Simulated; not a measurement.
# S4GeP, PBE: a self-consistent calculation at fixed positions

Program: an electronic-structure code (development build), plane waves with its own PAW datasets. The cell is a crystal's, with a point defect. It was generated, and needn't be a real material.

## Input

Lengths are in Å, energies in eV and positions fractional. Keys for the starting density, mixing and convergence are left out.

```yaml
crystal:
  lattice:
    - [-0.015395, 5.53675, 0.001028]
    - [5.556063, -0.015395, -0.009627]
    - [2.778088, 2.759849, -4.46205]
  atoms:
    - { symbol: S, position: [0.361866, 0.424894, 0.741457] }
    - { symbol: S, position: [0.567418, 0.094928, 0.273889] }
    - { symbol: S, position: [0.907671, 0.812893, 0.718277] }
    - { symbol: S, position: [0.169042, 0.615591, 0.263235] }
    - { symbol: Ge, position: [0.014954, 0.00947, 0.008813] }
    - { symbol: P, position: [0.246835, 0.745388, 0.507376] }
kpoints:
  mp_grid: { grid: [4, 4, 4], shift: [0.0, 0.5, 0.0] }
magnetization:
  spin_polarized: false
scf:
  occupations: { method: fermi_dirac }
  lower_state_search: "off"
hamiltonian:
  pseudopotentials: { kind: paw }
  xc: pbe
basis:
  ecutwfc: 420
```

## Result

- Free energy: -8659.1120 eV per cell, -1443.1853 eV per atom (its zero depends on the PAW datasets)
- Energy extrapolated to zero smearing: -8659.0661 eV per cell
- Valence electrons: 43
- k-points at the start of the run: 32
- Spin: not polarised

Electrons near each atom are the smooth valence density's integral over a sphere (radii in Å: S 1.32, Ge 1.40, P 1.39). The spheres may overlap, only waves up to 11 Å⁻¹ are summed, and the values aren't ionic charges.

| Atom | Electrons |
|---|---|
| S 1 | 5.52 |
| S 2 | 5.47 |
| S 3 | 5.58 |
| S 4 | 5.38 |
| Ge 5 | 12.81 |
| P 6 | 6.02 |

Long-wave Fourier components of the smooth valence density, as its integral over the cell times exp(-iG·r), in electrons:

| h k l | d, Å | Re | Im |
|---|---|---|---|
| 0 1 1 | 4.723 | 9.56 | -7.50 |
| 0 1 0 | 4.708 | 9.63 | 4.90 |
| 1 0 0 | 4.704 | 10.6 | -7.09 |
| 1 0 1 | 4.703 | 10.3 | 3.70 |
| 0 0 1 | 4.458 | 6.32 | -0.49 |
| 1 -1 0 | 3.933 | 7.61 | -0.47 |
| 1 1 1 | 3.911 | 7.93 | -2.61 |
| 1 -1 -1 | 2.953 | 10.3 | -8.69 |
| 1 -1 1 | 2.945 | 11.9 | 8.55 |
| 1 1 2 | 2.943 | 11.6 | -11.9 |
| 1 1 0 | 2.937 | 10.3 | 8.21 |
| 0 2 1 | 2.778 | 2.84 | -2.81 |
| 2 0 1 | 2.768 | 2.24 | -2.08 |
| 0 1 2 | 2.624 | 10.6 | -1.34 |

This state isn't known to be the ground state.
